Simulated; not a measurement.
# Cs2Gd2Hg2S6, r2SCAN: a self-consistent calculation at fixed positions

Program: an electronic-structure code (development build), plane waves with its own PAW datasets. The cell is a known structure type with other elements put in, then strained and with its atoms displaced. It was generated, and needn't be a real material.

## Input

Lengths are in Å, energies in eV and positions fractional. Keys for the starting density, mixing and convergence are left out.

```yaml
crystal:
  lattice:
    - [4.238922, -0.020847, -0.001926]
    - [2.158162, -7.874411, 0.016037]
    - [0.005005, 0.0238, -11.030686]
  atoms:
    - { symbol: Cs, position: [0.734679, 0.515278, 0.748653] }
    - { symbol: Cs, position: [0.240328, 0.490452, 0.244359] }
    - { symbol: Gd, position: [0.98665, 0.006917, 0.997705] }
    - { symbol: Gd, position: [0.985809, 0.01415, 0.503335] }
    - { symbol: Hg, position: [0.466415, 0.092379, 0.749889] }
    - { symbol: Hg, position: [0.547362, 0.907601, 0.253816] }
    - { symbol: S, position: [0.372828, 0.24086, 0.956907] }
    - { symbol: S, position: [0.621296, 0.746011, 0.455763] }
    - { symbol: S, position: [0.630209, 0.753425, 0.047188] }
    - { symbol: S, position: [0.398567, 0.243761, 0.542813] }
    - { symbol: S, position: [0.062192, 0.872086, 0.749348] }
    - { symbol: S, position: [0.951883, 0.117462, 0.251803] }
kpoints:
  mp_grid: { grid: [5, 3, 2], shift: [0.0, 0.0, 0.0] }
magnetization:
  spin_polarized: false
scf:
  occupations: { method: gaussian, width: 0.0278 }
  lower_state_search: standard
hamiltonian:
  pseudopotentials: { kind: paw }
  xc: r2scan
basis:
  ecutwfc: 500
```

## Result

- Free energy: -63155.0877 eV per cell, -5262.9240 eV per atom (its zero depends on the PAW datasets)
- Energy extrapolated to zero smearing: -63155.0843 eV per cell
- Valence electrons: 130
- k-points at the start of the run: 16
- Spin: not polarised

Electrons near each atom are the smooth valence density's integral over a sphere (radii in Å: Cs 1.40, Gd 1.40, Hg 1.40, S 1.32). The spheres may overlap, only waves up to 11 Å⁻¹ are summed, and the values aren't ionic charges.

| Atom | Electrons |
|---|---|
| Cs 1 | 6.68 |
| Cs 2 | 6.68 |
| Gd 3 | 15.66 |
| Gd 4 | 15.67 |
| Hg 5 | 18.57 |
| Hg 6 | 18.58 |
| S 7 | 5.28 |
| S 8 | 5.20 |
| S 9 | 5.24 |
| S 10 | 5.29 |
| S 11 | 5.25 |
| S 12 | 5.28 |

Long-wave Fourier components of the smooth valence density, as its integral over the cell times exp(-iG·r), in electrons:

| h k l | d, Å | Re | Im |
|---|---|---|---|
| 0 0 1 | 11.031 | -0.37 | 0.40 |
| 0 1 0 | 7.864 | 56.6 | -1.55 |
| 0 1 -1 | 6.416 | -17.2 | -0.03 |
| 0 1 1 | 6.390 | 16.7 | 0.93 |
| 0 0 2 | 5.515 | -10.2 | 0.00 |
| 0 1 -2 | 4.525 | 5.39 | -3.20 |
| 0 1 2 | 4.506 | 4.90 | -1.43 |
| 1 1 0 | 4.103 | -7.55 | 1.79 |
| 1 0 0 | 4.083 | -8.06 | 3.61 |
| 0 2 0 | 3.932 | 30.9 | -4.41 |
| 1 1 -1 | 3.846 | 6.14 | -0.93 |
| 1 1 1 | 3.845 | -7.06 | 2.15 |
| 1 0 1 | 3.831 | 4.70 | -1.38 |
| 1 0 -1 | 3.826 | -3.04 | 0.03 |

This state isn't known to be the ground state.
